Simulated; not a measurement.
# Bi4S4Br4, PBEsol: a self-consistent calculation at fixed positions

Program: an electronic-structure code (development build), plane waves with its own PAW datasets. The cell is a slab in vacuum. It was generated, and needn't be a real material.

## Input

Lengths are in Å, energies in eV and positions fractional. Keys for the starting density, mixing and convergence are left out.

```yaml
crystal:
  lattice:
    - [9.42892, 0.0, 0.0]
    - [0.033193, -7.856729, 0.0]
    - [0.0, 0.0, 17.42029064]
  atoms:
    - { symbol: Bi, position: [0.121574, 0.142839, 0.44454605] }
    - { symbol: Bi, position: [0.871489, 0.879409, 0.55239402] }
    - { symbol: Bi, position: [0.366863, 0.641647, 0.43734513] }
    - { symbol: Bi, position: [0.632548, 0.376615, 0.55754003] }
    - { symbol: S, position: [0.028312, 0.79861, 0.44611985] }
    - { symbol: S, position: [0.965887, 0.20116, 0.55617926] }
    - { symbol: S, position: [0.455485, 0.296688, 0.43935802] }
    - { symbol: S, position: [0.540309, 0.684748, 0.56303746] }
    - { symbol: Br, position: [0.821129, 0.496155, 0.43696255] }
    - { symbol: Br, position: [0.182528, 0.531268, 0.55945511] }
    - { symbol: Br, position: [0.662858, 0.973876, 0.44650751] }
    - { symbol: Br, position: [0.310407, 0.006899, 0.56062966] }
kpoints:
  mp_grid: { grid: [2, 3, 1], shift: [0.0, 0.0, 0.0] }
magnetization:
  spin_polarized: false
scf:
  occupations: { method: fermi_dirac }
hamiltonian:
  pseudopotentials: { kind: paw }
  xc: pbesol
basis:
  ecutwfc: 420
```

## Result

- Free energy: -63454.4883 eV per cell, -5287.8740 eV per atom (its zero depends on the PAW datasets)
- Energy extrapolated to zero smearing: -63454.4856 eV per cell
- Valence electrons: 112
- k-points at the start of the run: 4
- Spin: not polarised

Electrons near each atom are the smooth valence density's integral over a sphere (radii in Å: Bi 1.40, S 1.32, Br 1.40). The spheres may overlap, only waves up to 11 Å⁻¹ are summed, and the values aren't ionic charges.

| Atom | Electrons |
|---|---|
| Bi 1 | 12.64 |
| Bi 2 | 12.71 |
| Bi 3 | 12.55 |
| Bi 4 | 12.63 |
| S 5 | 5.20 |
| S 6 | 5.22 |
| S 7 | 5.06 |
| S 8 | 5.14 |
| Br 9 | 5.97 |
| Br 10 | 5.96 |
| Br 11 | 5.99 |
| Br 12 | 5.96 |

Long-wave Fourier components of the smooth valence density, as its integral over the cell times exp(-iG·r), in electrons:

| h k l | d, Å | Re | Im |
|---|---|---|---|
| 0 0 1 | 17.420 | -102 | -0.38 |
| 1 0 0 | 9.429 | 0.83 | -0.08 |
| 0 0 2 | 8.710 | 76.0 | 0.56 |
| 1 0 1 | 8.292 | -7.90 | -0.11 |
| 1 0 -1 | 8.292 | 5.66 | -0.15 |
| 0 1 0 | 7.857 | -0.32 | 1.33 |
| 0 1 1 | 7.162 | 0.17 | -0.78 |
| 0 1 -1 | 7.162 | -0.39 | -1.53 |
| 1 0 2 | 6.398 | 14.2 | 0.62 |
| 1 0 -2 | 6.398 | -10.5 | 0.70 |
| 1 1 0 | 6.048 | 19.5 | -1.65 |
| 1 -1 0 | 6.023 | 19.1 | 1.25 |
| 0 1 2 | 5.834 | 0.69 | 0.17 |
| 0 1 -2 | 5.834 | 1.65 | 1.22 |

This state isn't known to be the ground state.
